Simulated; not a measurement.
# HSe, a composed functional: a self-consistent calculation at fixed positions

Program: an electronic-structure code (development build), plane waves with its own PAW datasets. The cell is a crystal's, with a point defect. It was generated, and needn't be a real material.

## Input

Lengths are in Å, energies in eV and positions fractional. Keys for the starting density, mixing and convergence are left out.

```yaml
crystal:
  lattice:
    - [-0.032504, 3.000975, 3.057241]
    - [2.945726, 0.019483, 3.005254]
    - [2.934476, 2.937737, 0.030734]
  atoms:
    - { symbol: H, position: [0.737846, 0.757874, 0.736057] }
    - { symbol: Se, position: [0.989878, 0.993968, 0.993616] }
kpoints:
  mp_grid: { grid: [5, 5, 5], shift: [0.0, 0.0, 0.0] }
magnetization:
  spin_polarized: false
scf:
  occupations: { method: fermi_dirac }
  lower_state_search: "off"
hamiltonian:
  pseudopotentials: { kind: paw }
  xc: { exchange: r2scan, correlation: pbe }
basis:
  ecutwfc: 500
```

## Result

- Free energy: -5490.1147 eV per cell, -2745.0574 eV per atom (its zero depends on the PAW datasets)
- Energy extrapolated to zero smearing: -5490.0665 eV per cell
- Valence electrons: 17
- k-points at the start of the run: 63
- Spin: not polarised

Electrons near each atom are the smooth valence density's integral over a sphere (radii in Å: H 0.66, Se 1.40). The spheres may overlap, only waves up to 11 Å⁻¹ are summed, and the values aren't ionic charges.

| Atom | Electrons |
|---|---|
| H 1 | 0.37 |
| Se 2 | 14.49 |

Long-wave Fourier components of the smooth valence density, as its integral over the cell times exp(-iG·r), in electrons:

| h k l | d, Å | Re | Im |
|---|---|---|---|
| 1 0 0 | 3.494 | 11.7 | 1.37 |
| 1 1 1 | 3.443 | 11.6 | 1.03 |
| 0 1 0 | 3.415 | 11.6 | 1.05 |
| 0 0 1 | 3.397 | 11.5 | 1.07 |
| 1 1 0 | 3.015 | 10.2 | 1.09 |
| 1 0 1 | 2.958 | 10.1 | 1.02 |
| 0 1 1 | 2.956 | 10.1 | 0.81 |
| 2 1 1 | 2.141 | 8.40 | 1.73 |
| 1 0 -1 | 2.118 | 8.49 | 0.17 |
| 1 -1 0 | 2.107 | 8.45 | 0.24 |
| 1 2 1 | 2.104 | 8.31 | 1.47 |
| 0 1 -1 | 2.083 | 8.37 | -0.07 |
| 1 1 2 | 2.076 | 8.21 | 1.52 |
| 2 1 0 | 1.832 | 7.00 | 0.97 |

This state isn't known to be the ground state.
